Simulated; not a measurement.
# S2Au3Cs, a composed functional: a self-consistent calculation at fixed positions

Program: an electronic-structure code (development build), plane waves with its own PAW datasets. The cell is a slab in vacuum. It was generated, and needn't be a real material.

## Input

Lengths are in Å, energies in eV and positions fractional. Keys for the starting density, mixing and convergence are left out.

```yaml
crystal:
  lattice:
    - [6.247975, 0.0, 0.0]
    - [-0.077697, -5.022844, 0.0]
    - [0.0, 0.0, 17.13963]
  atoms:
    - { symbol: S, position: [0.561045, 0.248976, 0.047454] }
    - { symbol: S, position: [0.102948, 0.70841, 0.158172] }
    - { symbol: Au, position: [0.075412, 0.988144, 0.258389] }
    - { symbol: Au, position: [0.833562, 0.005227, 0.102881] }
    - { symbol: Au, position: [0.331619, 0.005407, 0.104441] }
    - { symbol: Cs, position: [0.576238, 0.471582, 0.255799] }
kpoints:
  mp_grid: { grid: [3, 4, 1], shift: [0.0, 0.5, 0.0] }
magnetization:
  spin_polarized: false
scf:
  occupations: { method: fermi_dirac }
  lower_state_search: "off"
hamiltonian:
  pseudopotentials: { kind: paw }
  xc:
    exchange: { pbe: { weight: 1.0, kappa: 1.254, mu: 0.2676 } }
    correlation: pbesol
basis:
  ecutwfc: 420
```

## Result

- Free energy: -47338.0211 eV per cell, -7889.6702 eV per atom (its zero depends on the PAW datasets)
- Energy extrapolated to zero smearing: -47337.9871 eV per cell
- Valence electrons: 78
- k-points at the start of the run: 6
- Spin: not polarised

Electrons near each atom are the smooth valence density's integral over a sphere (radii in Å: S 1.32, Au 1.40, Cs 1.40). The spheres may overlap, only waves up to 11 Å⁻¹ are summed, and the values aren't ionic charges.

| Atom | Electrons |
|---|---|
| S 1 | 5.59 |
| S 2 | 5.58 |
| Au 3 | 17.86 |
| Au 4 | 17.86 |
| Au 5 | 18.17 |
| Cs 6 | 6.68 |

Long-wave Fourier components of the smooth valence density, as the integral over the cell of the density times exp(-iG·r), in electrons:

| h k l | d, Å | Re | Im |
|---|---|---|---|
| 0 0 1 | 17.140 | 37.4 | -56.5 |
| 0 0 2 | 8.570 | -13.5 | -40.0 |
| 1 0 0 | 6.247 | 8.61 | -5.82 |
| 1 0 1 | 5.870 | -9.40 | -10.5 |
| 1 0 -1 | 5.870 | 3.96 | 11.6 |
| 0 0 3 | 5.713 | -10.8 | -12.3 |
| 1 0 2 | 5.048 | -14.7 | 7.46 |
| 1 0 -2 | 5.048 | -12.6 | 7.10 |
| 0 1 0 | 5.023 | 40.6 | -1.07 |
| 0 1 1 | 4.820 | 25.3 | -30.8 |
| 0 1 -1 | 4.820 | 21.6 | 25.1 |
| 0 1 2 | 4.333 | -1.38 | -31.9 |
| 0 1 -2 | 4.333 | -1.65 | 21.0 |
| 0 0 4 | 4.285 | -7.14 | -19.6 |

This state isn't known to be the ground state.
